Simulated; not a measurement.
# Cl12Ir4, revPBE: a self-consistent calculation at fixed positions

Program: an electronic-structure code (development build), plane waves with its own PAW datasets. The cell is a crystal's, with a point defect. It was generated, and needn't be a real material.

## Input

Lengths are in Å, energies in eV and positions fractional. Keys for the starting density, mixing and convergence are left out.

```yaml
crystal:
  lattice:
    - [-3.491783, 4.861014, 0.10096]
    - [3.658313, 0.332249, 10.606686]
    - [3.591741, 4.93183, 0.178772]
  atoms:
    - { symbol: Cl, position: [0.247199, 0.068559, 0.476164] }
    - { symbol: Cl, position: [0.823757, 0.085479, 0.984159] }
    - { symbol: Cl, position: [0.936344, 0.456296, 0.861534] }
    - { symbol: Ir, position: [0.41347, 0.402999, 0.278045] }
    - { symbol: Cl, position: [0.702558, 0.917188, 0.550399] }
    - { symbol: Cl, position: [0.202429, 0.933351, 0.035813] }
    - { symbol: Cl, position: [0.037562, 0.583893, 0.197392] }
    - { symbol: Cl, position: [0.51841, 0.582127, 0.737579] }
    - { symbol: Ir, position: [0.052436, 0.082127, 0.191428] }
    - { symbol: Cl, position: [0.182229, 0.413143, 0.055688] }
    - { symbol: Ir, position: [0.963721, 0.913166, 0.794398] }
    - { symbol: Ir, position: [0.778511, 0.58738, 0.958369] }
    - { symbol: Cl, position: [0.368918, 0.256584, 0.937886] }
    - { symbol: Cl, position: [0.865804, 0.229909, 0.326866] }
    - { symbol: Cl, position: [0.678061, 0.753639, 0.08122] }
    - { symbol: Cl, position: [0.098253, 0.749644, 0.634633] }
kpoints:
  mp_grid: { grid: [3, 2, 3], shift: [0.0, 0.0, 0.5] }
magnetization:
  spin_polarized: false
scf:
  occupations: { method: fermi_dirac, width: 0.0192 }
  lower_state_search: "off"
hamiltonian:
  pseudopotentials: { kind: paw }
  xc: revpbe
total_charge: -1
basis:
  ecutwfc: 420
```

## Result

- Free energy: -60754.2398 eV per cell, -3797.1400 eV per atom (its zero depends on the PAW datasets)
- Energy extrapolated to zero smearing: -60754.2289 eV per cell
- Valence electrons: 153
- k-points at the start of the run: 10
- Spin: not polarised

Electrons near each atom are the smooth valence density's integral over a sphere (radii in Å: Cl 1.28, Ir 1.40). The spheres may overlap, only waves up to 11 Å⁻¹ are summed, and the values aren't ionic charges.

| Atom | Electrons |
|---|---|
| Cl 1 | 6.41 |
| Cl 2 | 6.43 |
| Cl 3 | 6.82 |
| Ir 4 | 15.80 |
| Cl 5 | 6.20 |
| Cl 6 | 6.37 |
| Cl 7 | 6.24 |
| Cl 8 | 6.26 |
| Ir 9 | 16.34 |
| Cl 10 | 6.54 |
| Ir 11 | 16.14 |
| Ir 12 | 16.55 |
| Cl 13 | 6.30 |
| Cl 14 | 6.31 |
| Cl 15 | 6.53 |
| Cl 16 | 6.29 |

Long-wave Fourier components of the smooth valence density, as its integral over the cell times exp(-iG·r), in electrons:

| h k l | d, Å | Re | Im |
|---|---|---|---|
| 0 1 0 | 10.553 | 1.44 | 0.90 |
| 0 1 1 | 5.656 | -40.0 | 7.80 |
| 0 0 1 | 5.512 | 34.5 | -8.53 |
| 1 0 0 | 5.510 | 29.6 | 3.04 |
| 1 -1 0 | 5.467 | 46.5 | -11.5 |
| 0 2 0 | 5.277 | 28.5 | -1.75 |
| 1 0 1 | 4.890 | -1.59 | 15.6 |
| 0 2 1 | 4.585 | 2.54 | -9.13 |
| 1 1 1 | 4.535 | -14.4 | -12.6 |
| 1 1 0 | 4.456 | 7.80 | 2.26 |
| 1 -2 0 | 4.388 | -0.87 | 9.48 |
| 0 1 -1 | 4.363 | 15.3 | -2.30 |
| 1 -1 1 | 4.344 | 24.4 | -14.7 |
| 1 2 1 | 3.692 | -12.8 | 1.25 |

This state isn't known to be the ground state.
